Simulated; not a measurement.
# Co2TaGa, PBEsol with spin-orbit coupling: a self-consistent calculation at fixed positions

Program: an electronic-structure code (development build), plane waves with its own PAW datasets. The cell is strained, with displaced atoms. It was generated, and needn't be a real material.

## Input

Lengths are in Å, energies in eV and positions fractional. Keys for the starting density, mixing and convergence are left out.

```yaml
crystal:
  lattice:
    - [0.001606, 2.992041, 2.987734]
    - [2.984509, 0.002963, 2.986378]
    - [2.986488, 2.992664, 0.000983]
  atoms:
    - { symbol: Co, position: [0.233844, 0.263204, 0.232612], spin: 3, spin_axis: [0.70638, 0.70784, 0.00023] }
    - { symbol: Co, position: [0.776563, 0.73479, 0.756184], spin: 3, spin_axis: [0.70638, 0.70784, 0.00023] }
    - { symbol: Ta, position: [0.500504, 0.489615, 0.50618] }
    - { symbol: Ga, position: [0.020334, 0.987222, 0.012153] }
kpoints:
  mp_grid: { grid: [5, 5, 5], shift: [0.5, 0.0, 0.5] }
magnetization:
  noncollinear: true
  spin_orbit: true
scf:
  occupations: { method: fermi_dirac }
hamiltonian:
  pseudopotentials: { kind: paw_fr }
  xc: pbesol
basis:
  ecutwfc: 420
```

## Result

- Free energy: -23759.7143 eV per cell, -5939.9286 eV per atom (its zero depends on the PAW datasets)
- Energy extrapolated to zero smearing: -23759.6645 eV per cell
- Valence electrons: 60
- k-points at the start of the run: 125
- Spin: spinor wavefunctions
- Total spin moment of the cell: about (1.2, -0.1, -0.9) μB

Electrons near each atom are the smooth valence density's integral over a sphere (radii in Å: Co 1.39, Ta 1.40, Ga 1.40). The spheres may overlap, only waves up to 11 Å⁻¹ are summed, and the values aren't ionic charges. The spin moments are the program's own, under a smooth weight round each atom that overlaps its neighbours', so an atom can show some of a neighbour's spin and they needn't add up to the total.

| Atom | Electrons | Spin moment (x, y, z), μB |
|---|---|---|
| Co 1 | 17.08 | 0.58, -0.03, -0.43 |
| Co 2 | 17.09 | 0.58, -0.03, -0.43 |
| Ta 3 | 11.39 | -0.02, 0.00, 0.01 |
| Ga 4 | 12.52 | 0.01, 0.00, -0.01 |

Long-wave Fourier components of the smooth valence density, as the integral over the cell of the density times exp(-iG·r), in electrons:

| h k l | d, Å | Re | Im |
|---|---|---|---|
| 1 1 1 | 3.452 | -1.13 | -1.42 |
| 0 0 1 | 3.450 | 4.16 | -0.38 |
| 1 0 0 | 3.449 | 5.72 | -1.35 |
| 0 1 0 | 3.447 | -0.27 | 0.27 |
| 1 0 1 | 2.991 | -9.27 | -2.20 |
| 1 1 0 | 2.987 | -9.62 | 0.65 |
| 0 1 1 | 2.985 | -9.61 | -0.84 |
| 2 1 1 | 2.114 | 30.1 | -2.18 |
| 1 1 2 | 2.114 | 30.5 | -0.62 |
| 0 1 -1 | 2.112 | 30.6 | 0.94 |
| 1 -1 0 | 2.111 | 30.3 | -2.50 |
| 1 0 -1 | 2.111 | 30.8 | -1.59 |
| 1 2 1 | 2.111 | 31.0 | 0.33 |
| 2 1 2 | 1.804 | 8.90 | -1.93 |

This state isn't known to be the ground state.
